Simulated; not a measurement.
# SeCl, r2SCAN: a self-consistent calculation at fixed positions

Program: an electronic-structure code (development build), plane waves with its own PAW datasets. The cell is a known structure type with other elements put in, at an estimated volume. It was generated, and needn't be a real material.

## Input

Lengths are in Å, energies in eV and positions fractional. Keys for the starting density, mixing and convergence are left out.

```yaml
crystal:
  lattice:
    - [4.499472, 0.0, 0.0]
    - [0.0, 4.499472, 0.0]
    - [0.0, 0.0, 4.499472]
  atoms:
    - { symbol: Se, position: [0.0, 0.0, 0.0] }
    - { symbol: Cl, position: [0.5, 0.5, 0.5] }
kpoints:
  mp_grid: { grid: [4, 4, 4], shift: [0.5, 0.5, 0.5] }
magnetization:
  spin_polarized: false
scf:
  occupations: { method: fermi_dirac }
  lower_state_search: "off"
hamiltonian:
  pseudopotentials: { kind: paw }
  xc: r2scan
basis:
  ecutwfc: 500
```

## Result

- Free energy: -6558.1460 eV per cell, -3279.0730 eV per atom (its zero depends on the PAW datasets)
- Energy extrapolated to zero smearing: -6558.0092 eV per cell
- Valence electrons: 23
- k-points at the start of the run: 4
- Spin: not polarised

Electrons near each atom are the smooth valence density's integral over a sphere (radii in Å: Se 1.40, Cl 1.28). The spheres may overlap, only waves up to 11 Å⁻¹ are summed, and the values aren't ionic charges.

| Atom | Electrons |
|---|---|
| Se 1 | 14.32 |
| Cl 2 | 5.91 |

Long-wave Fourier components of the smooth valence density, as the integral over the cell of the density times exp(-iG·r), in electrons:

| h k l | d, Å | Re | Im |
|---|---|---|---|
| 0 0 1 | 4.500 | 7.84 | 0.00 |
| 0 1 0 | 4.500 | 7.84 | 0.00 |
| 1 0 0 | 4.500 | 7.84 | 0.00 |
| 0 1 1 | 3.182 | 14.8 | 0.00 |
| 0 1 -1 | 3.182 | 14.8 | 0.00 |
| 1 0 1 | 3.182 | 14.8 | 0.00 |
| 1 0 -1 | 3.182 | 14.8 | 0.00 |
| 1 1 0 | 3.182 | 14.8 | 0.00 |
| 1 -1 0 | 3.182 | 14.8 | 0.00 |
| 1 1 1 | 2.598 | 7.07 | 0.00 |
| 1 1 -1 | 2.598 | 7.07 | 0.00 |
| 1 -1 1 | 2.598 | 7.07 | 0.00 |
| 1 -1 -1 | 2.598 | 7.07 | 0.00 |
| 0 0 2 | 2.250 | 10.6 | 0.00 |

This state isn't known to be the ground state.
